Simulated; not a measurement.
# I2Na2O4H8, r2SCAN: a self-consistent calculation at fixed positions

Program: an electronic-structure code (development build), plane waves with its own PAW datasets. The cell is strained, with displaced atoms. It was generated, and needn't be a real material.

## Input

Lengths are in Å, energies in eV and positions fractional. Keys for the starting density, mixing and convergence are left out.

```yaml
crystal:
  lattice:
    - [5.993584, -0.06111, 0.058566]
    - [-3.049852, 6.388418, 0.05631]
    - [-0.950899, -2.953358, 6.194547]
  atoms:
    - { symbol: I, position: [0.12344, 0.871738, 0.217837] }
    - { symbol: I, position: [0.87131, 0.124722, 0.783652] }
    - { symbol: Na, position: [0.817682, 0.63617, 0.482775] }
    - { symbol: Na, position: [0.181873, 0.360857, 0.515996] }
    - { symbol: O, position: [0.386442, 0.522578, 0.292967] }
    - { symbol: O, position: [0.621726, 0.502851, 0.727934] }
    - { symbol: O, position: [0.212647, 0.715219, 0.714718] }
    - { symbol: O, position: [0.782917, 0.281957, 0.283661] }
    - { symbol: H, position: [0.377979, 0.848015, 0.733834] }
    - { symbol: H, position: [0.621577, 0.16263, 0.267364] }
    - { symbol: H, position: [0.213019, 0.759308, 0.862736] }
    - { symbol: H, position: [0.807125, 0.258167, 0.14941] }
    - { symbol: H, position: [0.262905, 0.369383, 0.157937] }
    - { symbol: H, position: [0.731682, 0.598639, 0.839768] }
    - { symbol: H, position: [0.325402, 0.626516, 0.279429] }
    - { symbol: H, position: [0.665085, 0.380663, 0.723106] }
kpoints:
  mp_grid: { grid: [4, 3, 3], shift: [0.0, 0.5, 0.0] }
magnetization:
  spin_polarized: false
scf:
  occupations: { method: fermi_dirac }
  lower_state_search: "off"
hamiltonian:
  pseudopotentials: { kind: paw }
  xc: r2scan
basis:
  ecutwfc: 500
```

## Result

- Free energy: -20441.8414 eV per cell, -1277.6151 eV per atom (its zero depends on the PAW datasets)
- Energy extrapolated to zero smearing: -20441.8414 eV per cell
- Valence electrons: 84
- k-points at the start of the run: 19
- Spin: not polarised

Electrons near each atom are the smooth valence density's integral over a sphere (radii in Å: I 1.40, Na 1.40, O 0.95, H 0.66). The spheres may overlap, only waves up to 11 Å⁻¹ are summed, and the values aren't ionic charges.

| Atom | Electrons |
|---|---|
| I 1 | 15.16 |
| I 2 | 15.15 |
| Na 3 | 8.33 |
| Na 4 | 8.32 |
| O 5 | 5.96 |
| O 6 | 6.16 |
| O 7 | 6.02 |
| O 8 | 6.10 |
| H 9 | 1.03 |
| H 10 | 1.17 |
| H 11 | 1.04 |
| H 12 | 1.15 |
| H 13 | 0.88 |
| H 14 | 1.63 |
| H 15 | 1.02 |
| H 16 | 0.97 |

Long-wave Fourier components of the smooth valence density, as its integral over the cell times exp(-iG·r), in electrons:

| h k l | d, Å | Re | Im |
|---|---|---|---|
| 0 0 1 | 6.243 | -13.4 | 0.04 |
| 0 1 0 | 5.774 | -4.99 | 0.93 |
| 0 1 -1 | 5.553 | 7.56 | -0.19 |
| 1 -1 0 | 5.449 | 0.70 | 0.18 |
| 1 0 0 | 5.117 | 19.0 | 0.55 |
| 1 0 -1 | 4.745 | 13.7 | 0.85 |
| 1 -1 1 | 4.243 | -22.7 | -0.02 |
| 1 -1 -1 | 3.980 | 10.9 | -0.83 |
| 0 1 1 | 3.561 | 21.3 | -0.32 |
| 1 0 1 | 3.465 | -13.0 | 0.28 |
| 1 1 -1 | 3.416 | 11.2 | 0.42 |
| 0 1 -2 | 3.407 | -18.3 | 0.16 |
| 1 -2 1 | 3.375 | -23.5 | -0.45 |
| 1 -2 0 | 3.349 | -34.7 | -0.33 |

This state isn't known to be the ground state.
